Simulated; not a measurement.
# O4Hg2Cs4, PBE: a self-consistent calculation at fixed positions

Program: an electronic-structure code (development build), plane waves with its own PAW datasets. The cell is a slab in vacuum. It was generated, and needn't be a real material.

## Input

Lengths are in Å, energies in eV and positions fractional. Keys for the starting density, mixing and convergence are left out.

```yaml
crystal:
  lattice:
    - [4.146868, 0.0, 0.0]
    - [-2.473428, 7.259927, 0.0]
    - [0.0, 0.0, 19.28749]
  atoms:
    - { symbol: O, position: [0.197092, 0.438487, 0.168939] }
    - { symbol: O, position: [0.350699, 0.66534, 0.386005] }
    - { symbol: O, position: [0.86109, 0.749036, 0.012713] }
    - { symbol: O, position: [0.964396, 0.953717, 0.232857] }
    - { symbol: Hg, position: [0.1313, 0.199778, 0.197506] }
    - { symbol: Hg, position: [0.224172, 0.415232, 0.41305] }
    - { symbol: Cs, position: [0.401008, 0.811981, 0.116956] }
    - { symbol: Cs, position: [0.5576, 0.010983, 0.342444] }
    - { symbol: Cs, position: [0.695174, 0.379237, 0.055562] }
    - { symbol: Cs, position: [0.814122, 0.58123, 0.272788] }
kpoints:
  mp_grid: { grid: [5, 3, 1], shift: [0.5, 0.5, 0.0] }
magnetization:
  spin_polarized: false
scf:
  occupations: { method: fermi_dirac }
  lower_state_search: "off"
hamiltonian:
  pseudopotentials: { kind: paw }
  xc: pbe
basis:
  ecutwfc: 420
```

## Result

- Free energy: -52575.1600 eV per cell, -5257.5160 eV per atom (its zero depends on the PAW datasets)
- Energy extrapolated to zero smearing: -52574.9893 eV per cell
- Valence electrons: 100
- k-points at the start of the run: 8
- Spin: not polarised

Electrons near each atom are the smooth valence density's integral over a sphere (radii in Å: O 0.95, Hg 1.40, Cs 1.40). The spheres may overlap, only waves up to 11 Å⁻¹ are summed, and the values aren't ionic charges.

| Atom | Electrons |
|---|---|
| O 1 | 5.68 |
| O 2 | 5.59 |
| O 3 | 5.33 |
| O 4 | 5.62 |
| Hg 5 | 19.18 |
| Hg 6 | 18.76 |
| Cs 7 | 6.71 |
| Cs 8 | 6.71 |
| Cs 9 | 6.70 |
| Cs 10 | 6.72 |

Long-wave Fourier components of the smooth valence density, as its integral over the cell times exp(-iG·r), in electrons:

| h k l | d, Å | Re | Im |
|---|---|---|---|
| 0 0 1 | 19.288 | 3.18 | -69.2 |
| 0 0 2 | 9.644 | -12.4 | 0.43 |
| 0 1 0 | 7.260 | -14.4 | -11.0 |
| 0 1 1 | 6.795 | -2.20 | 7.77 |
| 0 1 -1 | 6.795 | 21.2 | -0.38 |
| 0 0 3 | 6.429 | -3.59 | -14.8 |
| 0 1 2 | 5.800 | -19.8 | -1.82 |
| 0 1 -2 | 5.800 | -9.42 | 20.5 |
| 0 0 4 | 4.822 | -6.60 | 22.5 |
| 0 1 3 | 4.813 | -0.84 | 38.2 |
| 0 1 -3 | 4.813 | -5.35 | -2.70 |
| 1 -1 0 | 4.041 | 16.8 | 21.5 |
| 0 1 4 | 4.017 | 29.3 | -6.01 |
| 0 1 -4 | 4.017 | -11.3 | 8.43 |

This state isn't known to be the ground state.
